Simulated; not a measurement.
# Ca4Ga4Pd4, PBE: a self-consistent calculation at fixed positions

Program: an electronic-structure code (development build), plane waves with its own PAW datasets. The cell is a known structure type with other elements put in, then strained and with its atoms displaced. It was generated, and needn't be a real material.

## Input

Lengths are in Å, energies in eV and positions fractional. Keys for the starting density, mixing and convergence are left out.

```yaml
crystal:
  lattice:
    - [7.16461, -0.088781, -0.109046]
    - [-0.054734, 4.445896, 0.017869]
    - [-0.115285, 0.030643, 7.358515]
  atoms:
    - { symbol: Ca, position: [0.024921, 0.241301, 0.69322] }
    - { symbol: Ca, position: [0.482033, 0.700157, 0.177852] }
    - { symbol: Ca, position: [0.487897, 0.25018, 0.820534] }
    - { symbol: Ca, position: [0.987553, 0.823917, 0.317848] }
    - { symbol: Ga, position: [0.165851, 0.224864, 0.056611] }
    - { symbol: Ga, position: [0.343137, 0.763614, 0.59406] }
    - { symbol: Ga, position: [0.656856, 0.268012, 0.416916] }
    - { symbol: Ga, position: [0.824476, 0.705096, 0.917003] }
    - { symbol: Pd, position: [0.31043, 0.227928, 0.364865] }
    - { symbol: Pd, position: [0.186808, 0.749806, 0.877166] }
    - { symbol: Pd, position: [0.811587, 0.252458, 0.092052] }
    - { symbol: Pd, position: [0.683915, 0.749257, 0.601959] }
kpoints:
  mp_grid: { grid: [3, 4, 3], shift: [0.0, 0.0, 0.0] }
magnetization:
  spin_polarized: false
scf:
  occupations: { method: fermi_dirac }
  lower_state_search: "off"
hamiltonian:
  pseudopotentials: { kind: paw }
  xc: pbe
basis:
  ecutwfc: 420
```

## Result

- Free energy: -50298.5341 eV per cell, -4191.5445 eV per atom (its zero depends on the PAW datasets)
- Energy extrapolated to zero smearing: -50298.4203 eV per cell
- Valence electrons: 164
- k-points at the start of the run: 19
- Spin: not polarised

Electrons near each atom are the smooth valence density's integral over a sphere (radii in Å: Ca 1.40, Ga 1.40, Pd 1.40). The spheres may overlap, only waves up to 11 Å⁻¹ are summed, and the values aren't ionic charges.

| Atom | Electrons |
|---|---|
| Ca 1 | 8.58 |
| Ca 2 | 8.57 |
| Ca 3 | 8.55 |
| Ca 4 | 8.53 |
| Ga 5 | 12.29 |
| Ga 6 | 12.23 |
| Ga 7 | 12.12 |
| Ga 8 | 12.19 |
| Pd 9 | 17.40 |
| Pd 10 | 17.51 |
| Pd 11 | 17.42 |
| Pd 12 | 17.44 |

Long-wave Fourier components of the smooth valence density, as its integral over the cell times exp(-iG·r), in electrons:

| h k l | d, Å | Re | Im |
|---|---|---|---|
| 0 0 1 | 7.356 | 3.77 | 2.76 |
| 1 0 0 | 7.160 | -2.02 | -2.16 |
| 1 0 -1 | 5.212 | 24.1 | -3.15 |
| 1 0 1 | 5.054 | 26.9 | 0.53 |
| 0 1 0 | 4.445 | 1.52 | -1.29 |
| 1 -1 0 | 3.818 | 6.01 | -5.86 |
| 0 1 1 | 3.817 | -35.3 | -7.34 |
| 0 1 -1 | 3.791 | 26.6 | -1.72 |
| 1 1 0 | 3.736 | 2.63 | -8.52 |
| 0 0 2 | 3.678 | 11.8 | 3.65 |
| 2 0 0 | 3.580 | -30.7 | -0.08 |
| 1 -1 -1 | 3.421 | -5.57 | 5.74 |
| 1 -1 1 | 3.358 | -10.4 | -6.37 |
| 1 1 -1 | 3.344 | 4.69 | 1.89 |

This state isn't known to be the ground state.
